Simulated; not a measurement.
# Zn2Si2La2, r2SCAN: a self-consistent calculation at fixed positions

Program: an electronic-structure code (development build), plane waves with its own PAW datasets. The cell is a known structure type with other elements put in, at an estimated volume. It was generated, and needn't be a real material.

## Input

Lengths are in Å, energies in eV and positions fractional. Keys for the starting density, mixing and convergence are left out.

```yaml
crystal:
  lattice:
    - [2.164514, 3.749046, 0.0]
    - [-2.164514, 3.749046, 0.0]
    - [0.0, 0.0, 8.67013]
  atoms:
    - { symbol: Zn, position: [0.3333, 0.3334, 0.25] }
    - { symbol: Zn, position: [0.6666, 0.6667, 0.75] }
    - { symbol: Si, position: [0.3333, 0.3334, 0.75] }
    - { symbol: Si, position: [0.6666, 0.6667, 0.25] }
    - { symbol: La, position: [0.0, 0.0, 0.0] }
    - { symbol: La, position: [0.0, 0.0, 0.5] }
kpoints:
  mp_grid: { grid: [5, 5, 2], shift: [0.0, 0.0, 0.0] }
magnetization:
  spin_polarized: false
scf:
  occupations: { method: cold, width: 0.0393 }
  lower_state_search: "off"
hamiltonian:
  pseudopotentials: { kind: paw }
  xc: r2scan
basis:
  ecutwfc: 500
```

## Result

- Free energy: -20463.0526 eV per cell, -3410.5088 eV per atom (its zero depends on the PAW datasets)
- Energy extrapolated to zero smearing: -20463.0521 eV per cell
- Valence electrons: 54
- k-points at the start of the run: 18
- Spin: not polarised

Electrons near each atom are the smooth valence density's integral over a sphere (radii in Å: Zn 1.40, Si 1.40, La 1.40). The spheres may overlap, only waves up to 11 Å⁻¹ are summed, and the values aren't ionic charges.

| Atom | Electrons |
|---|---|
| Zn 1 | 11.43 |
| Zn 2 | 11.43 |
| Si 3 | 3.34 |
| Si 4 | 3.34 |
| La 5 | 8.12 |
| La 6 | 8.12 |

Long-wave Fourier components of the smooth valence density, as the integral over the cell of the density times exp(-iG·r), in electrons:

| h k l | d, Å | Re | Im |
|---|---|---|---|
| 0 0 2 | 4.335 | -11.5 | 0.00 |
| 1 0 0 | 3.749 | -0.39 | 0.00 |
| 0 1 0 | 3.749 | -0.39 | 0.00 |
| 1 1 0 | 3.749 | -0.39 | 0.00 |
| 0 1 1 | 3.441 | -13.0 | 0.00 |
| 0 1 -1 | 3.441 | 13.0 | 0.00 |
| 1 0 1 | 3.441 | -13.0 | 0.00 |
| 1 0 -1 | 3.441 | 13.0 | 0.00 |
| 1 1 1 | 3.441 | 13.0 | 0.00 |
| 1 1 -1 | 3.441 | -13.0 | 0.00 |
| 1 0 2 | 2.836 | 16.2 | 0.00 |
| 1 0 -2 | 2.836 | 16.2 | 0.00 |
| 0 1 2 | 2.836 | 16.2 | 0.00 |
| 0 1 -2 | 2.836 | 16.2 | 0.00 |

This state isn't known to be the ground state.
